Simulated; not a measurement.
# Tl3La, ωPBEh: a self-consistent calculation at fixed positions

Program: an electronic-structure code (development build), plane waves with its own PAW datasets. The cell is a known structure type with other elements put in, then strained and with its atoms displaced. It was generated, and needn't be a real material.

## Input

Lengths are in Å, energies in eV and positions fractional. Keys for the starting density, mixing and convergence are left out.

```yaml
crystal:
  lattice:
    - [4.742239, -0.050934, 0.081407]
    - [-0.050934, 4.79979, 0.018644]
    - [0.081407, 0.018644, 4.706992]
  atoms:
    - { symbol: Tl, position: [0.970489, 0.48029, 0.491021] }
    - { symbol: Tl, position: [0.554489, 0.959181, 0.46893] }
    - { symbol: Tl, position: [0.463155, 0.52983, 0.99388] }
    - { symbol: La, position: [0.008353, 0.012046, 0.989662] }
kpoints:
  mp_grid: { grid: [2, 2, 2], shift: [0, 0, 0] }
magnetization:
  spin_polarized: false
scf:
  occupations: { method: fermi_dirac }
hamiltonian:
  pseudopotentials: { kind: paw }
  xc: wpbeh
basis:
  ecutwfc: 420
```

## Result

The hybrid ran on the mesh above. Its free energy and density were then corrected to a 4×4×4 mesh, by adding the change that a PBE run showed between the two meshes.

- Free energy: -40558.2014 eV per cell, -10139.5504 eV per atom (its zero depends on the PAW datasets)
- Valence electrons: 50
- k-points at the start of the run: 8
- Spin: not polarised

Electrons near each atom are the smooth valence density's integral over a sphere (radii in Å: Tl 1.40, La 1.40). The spheres may overlap, only waves up to 11 Å⁻¹ are summed, and the values aren't ionic charges.

| Atom | Electrons |
|---|---|
| Tl 1 | 11.37 |
| Tl 2 | 11.39 |
| Tl 3 | 11.37 |
| La 4 | 8.24 |

Long-wave Fourier components of the smooth valence density, as its integral over the cell times exp(-iG·r), in electrons:

| h k l | d, Å | Re | Im |
|---|---|---|---|
| 0 1 0 | 4.799 | -2.92 | 2.58 |
| 1 0 0 | 4.739 | -2.21 | 2.48 |
| 0 0 1 | 4.705 | -2.68 | -1.63 |
| 1 -1 0 | 3.409 | -2.38 | 7.25 |
| 1 0 1 | 3.398 | -2.64 | -5.04 |
| 0 1 1 | 3.374 | -2.34 | -0.90 |
| 0 1 -1 | 3.345 | -2.94 | 1.14 |
| 1 1 0 | 3.336 | -2.74 | -1.91 |
| 1 0 -1 | 3.283 | -4.00 | -6.81 |
| 1 -1 1 | 2.786 | 21.2 | 1.35 |
| 1 1 1 | 2.761 | 21.7 | 3.23 |
| 1 -1 -1 | 2.736 | 19.5 | -2.21 |
| 1 1 -1 | 2.683 | 20.8 | -0.73 |
| 0 2 0 | 2.399 | 16.8 | 1.59 |

This state isn't known to be the ground state.
